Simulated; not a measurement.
# WNi2SiGa, PBE: a self-consistent calculation at fixed positions

Program: an electronic-structure code (development build), plane waves with its own PAW datasets. The cell is a crystal's, with a point defect. It was generated, and needn't be a real material.

## Input

Lengths are in Å, energies in eV and positions fractional. Keys for the starting density, mixing and convergence are left out.

```yaml
crystal:
  lattice:
    - [0.004577, 3.770785, -0.104962]
    - [3.899337, 0.004577, 0.008152]
    - [1.942191, 2.013428, -4.749716]
  atoms:
    - { symbol: W, position: [0.95358, 0.967292, 0.08212] }
    - { symbol: Ni, position: [0.730552, 0.2367, 0.498087] }
    - { symbol: Ni, position: [0.310784, 0.746921, 0.472917] }
    - { symbol: Si, position: [0.428636, 0.38772, 0.204011] }
    - { symbol: Ga, position: [0.661672, 0.603381, 0.689721] }
kpoints:
  mp_grid: { grid: [5, 5, 4], shift: [0.0, 0.0, 0.0] }
magnetization:
  spin_polarized: false
scf:
  occupations: { method: fermi_dirac }
  lower_state_search: "off"
hamiltonian:
  pseudopotentials: { kind: paw }
  xc: pbe
basis:
  ecutwfc: 420
```

## Result

- Free energy: -26481.1163 eV per cell, -5296.2233 eV per atom (its zero depends on the PAW datasets)
- Energy extrapolated to zero smearing: -26481.0671 eV per cell
- Valence electrons: 67
- k-points at the start of the run: 51
- Spin: not polarised

Electrons near each atom are the smooth valence density's integral over a sphere (radii in Å: W 1.40, Ni 1.38, Si 1.40, Ga 1.40). The spheres may overlap, only waves up to 11 Å⁻¹ are summed, and the values aren't ionic charges.

| Atom | Electrons |
|---|---|
| W 1 | 12.16 |
| Ni 2 | 18.35 |
| Ni 3 | 18.46 |
| Si 4 | 3.83 |
| Ga 5 | 13.18 |

Long-wave Fourier components of the smooth valence density, as its integral over the cell times exp(-iG·r), in electrons:

| h k l | d, Å | Re | Im |
|---|---|---|---|
| 0 0 1 | 4.696 | -25.9 | -0.18 |
| 0 1 0 | 3.607 | 0.31 | 6.77 |
| 0 1 1 | 3.596 | 5.64 | -11.2 |
| 1 0 1 | 3.564 | 6.56 | -8.88 |
| 1 0 0 | 3.432 | -5.68 | 11.0 |
| 1 1 1 | 2.713 | -9.96 | 1.88 |
| 1 -1 0 | 2.706 | -9.75 | 1.87 |
| 1 0 2 | 2.475 | 9.90 | -5.59 |
| 0 1 -1 | 2.446 | 8.49 | 7.51 |
| 0 1 2 | 2.436 | 8.71 | -3.48 |
| 1 -1 1 | 2.388 | 28.3 | 3.14 |
| 1 1 2 | 2.387 | 23.3 | 5.51 |
| 0 0 2 | 2.348 | 19.5 | -5.80 |
| 1 0 -1 | 2.345 | 18.7 | 3.06 |

This state isn't known to be the ground state.
